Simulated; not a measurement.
# O6Ca2Pt2, PBE: a self-consistent calculation at fixed positions

Program: an electronic-structure code (development build), plane waves with its own PAW datasets. The cell is strained, with displaced atoms. It was generated, and needn't be a real material.

## Input

Lengths are in Å, energies in eV and positions fractional. Keys for the starting density, mixing and convergence are left out.

```yaml
crystal:
  lattice:
    - [3.07885, -0.005608, -0.012144]
    - [1.548325, -4.928069, 0.009424]
    - [0.028563, 0.022969, -7.333729]
  atoms:
    - { symbol: O, position: [0.901842, 0.168515, 0.747178] }
    - { symbol: O, position: [0.096186, 0.830124, 0.24914] }
    - { symbol: Ca, position: [0.255841, 0.49907, 0.747973] }
    - { symbol: Ca, position: [0.756196, 0.500218, 0.252703] }
    - { symbol: O, position: [0.611147, 0.753064, 0.95458] }
    - { symbol: O, position: [0.375191, 0.255119, 0.453161] }
    - { symbol: O, position: [0.363673, 0.253397, 0.042715] }
    - { symbol: O, position: [0.624782, 0.746674, 0.545203] }
    - { symbol: Pt, position: [0.013459, 0.001169, 0.999206] }
    - { symbol: Pt, position: [0.003974, 0.997742, 0.501663] }
kpoints:
  mp_grid: { grid: [6, 4, 3], shift: [0.5, 0.0, 0.0] }
magnetization:
  spin_polarized: false
scf:
  occupations: { method: fermi_dirac }
  lower_state_search: "off"
hamiltonian:
  pseudopotentials: { kind: paw }
  xc: pbe
basis:
  ecutwfc: 420
```

## Result

- Free energy: -32084.8568 eV per cell, -3208.4857 eV per atom (its zero depends on the PAW datasets)
- Energy extrapolated to zero smearing: -32084.8567 eV per cell
- Valence electrons: 92
- k-points at the start of the run: 36
- Spin: not polarised

Electrons near each atom are the smooth valence density's integral over a sphere (radii in Å: O 0.95, Ca 1.40, Pt 1.40). The spheres may overlap, only waves up to 11 Å⁻¹ are summed, and the values aren't ionic charges.

| Atom | Electrons |
|---|---|
| O 1 | 5.76 |
| O 2 | 5.74 |
| Ca 3 | 8.72 |
| Ca 4 | 8.72 |
| O 5 | 5.75 |
| O 6 | 5.71 |
| O 7 | 5.73 |
| O 8 | 5.73 |
| Pt 9 | 17.63 |
| Pt 10 | 17.58 |

Long-wave Fourier components of the smooth valence density, as the integral over the cell of the density times exp(-iG·r), in electrons:

| h k l | d, Å | Re | Im |
|---|---|---|---|
| 0 0 1 | 7.333 | -0.28 | 0.28 |
| 0 1 0 | 4.925 | 18.6 | 0.09 |
| 0 1 -1 | 4.101 | -2.93 | -0.54 |
| 0 1 1 | 4.077 | 3.79 | 0.10 |
| 0 0 2 | 3.667 | 18.4 | -0.08 |
| 0 1 -2 | 2.950 | 27.5 | 0.23 |
| 1 1 0 | 2.942 | 16.5 | -1.31 |
| 1 0 0 | 2.936 | 15.5 | -1.59 |
| 0 1 2 | 2.932 | 27.5 | -0.15 |
| 1 1 1 | 2.736 | -3.58 | -0.42 |
| 1 0 1 | 2.734 | 2.21 | -1.56 |
| 1 1 -1 | 2.725 | 3.14 | -1.69 |
| 1 0 -1 | 2.716 | -2.42 | -0.70 |
| 0 2 0 | 2.463 | 7.21 | 0.52 |

This state isn't known to be the ground state.
